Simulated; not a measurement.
# BrRhC4Si2, PBE: a self-consistent calculation at fixed positions

Program: an electronic-structure code (development build), plane waves with its own PAW datasets. The cell is a known structure type with other elements put in, then strained and with its atoms displaced. It was generated, and needn't be a real material.

## Input

Lengths are in Å, energies in eV and positions fractional. Keys for the starting density, mixing and convergence are left out.

```yaml
crystal:
  lattice:
    - [3.864216, 0.070133, 0.034193]
    - [0.070133, 3.855507, 0.082332]
    - [0.067871, 0.163421, 7.797467]
  atoms:
    - { symbol: Br, position: [0.986849, 0.991257, 0.508949] }
    - { symbol: Rh, position: [0.029666, 0.976245, 0.001372] }
    - { symbol: C, position: [0.998448, 0.506945, 0.161511] }
    - { symbol: C, position: [0.512974, 0.012352, 0.173585] }
    - { symbol: C, position: [0.992568, 0.468326, 0.842789] }
    - { symbol: C, position: [0.535511, 0.990687, 0.82992] }
    - { symbol: Si, position: [0.494595, 0.481436, 0.354889] }
    - { symbol: Si, position: [0.517562, 0.505805, 0.65145] }
kpoints:
  mp_grid: { grid: [5, 5, 3], shift: [0.5, 0.5, 0.5] }
magnetization:
  spin_polarized: false
scf:
  occupations: { method: cold, width: 0.0232 }
  lower_state_search: "off"
hamiltonian:
  pseudopotentials: { kind: paw }
  xc: pbe
basis:
  ecutwfc: 420
```

## Result

- Free energy: -11446.2549 eV per cell, -1430.7819 eV per atom (its zero depends on the PAW datasets)
- Energy extrapolated to zero smearing: -11446.2549 eV per cell
- Valence electrons: 48
- k-points at the start of the run: 38
- Spin: not polarised

Electrons near each atom are the smooth valence density's integral over a sphere (radii in Å: Br 1.40, Rh 1.40, C 1.06, Si 1.40). The spheres may overlap, only waves up to 11 Å⁻¹ are summed, and the values aren't ionic charges.

| Atom | Electrons |
|---|---|
| Br 1 | 6.07 |
| Rh 2 | 16.20 |
| C 3 | 3.24 |
| C 4 | 3.22 |
| C 5 | 3.24 |
| C 6 | 3.23 |
| Si 7 | 3.07 |
| Si 8 | 3.10 |

Long-wave Fourier components of the smooth valence density, as its integral over the cell times exp(-iG·r), in electrons:

| h k l | d, Å | Re | Im |
|---|---|---|---|
| 0 0 1 | 7.791 | 13.2 | 0.19 |
| 0 0 2 | 3.896 | 10.1 | -0.50 |
| 1 0 0 | 3.862 | 13.0 | -0.89 |
| 0 1 0 | 3.851 | 13.1 | 1.49 |
| 0 1 1 | 3.511 | 9.61 | 1.52 |
| 1 0 1 | 3.483 | 9.56 | -2.01 |
| 1 0 -1 | 3.438 | 10.6 | -2.20 |
| 0 1 -1 | 3.396 | 9.31 | 1.29 |
| 0 1 2 | 2.798 | 12.4 | 1.38 |
| 1 1 0 | 2.777 | 5.94 | 0.20 |
| 1 0 2 | 2.765 | 12.7 | -2.45 |
| 1 0 -2 | 2.720 | 12.8 | -1.59 |
| 0 1 -2 | 2.683 | 11.1 | 2.08 |
| 1 -1 0 | 2.679 | 5.11 | -2.46 |

This state isn't known to be the ground state.
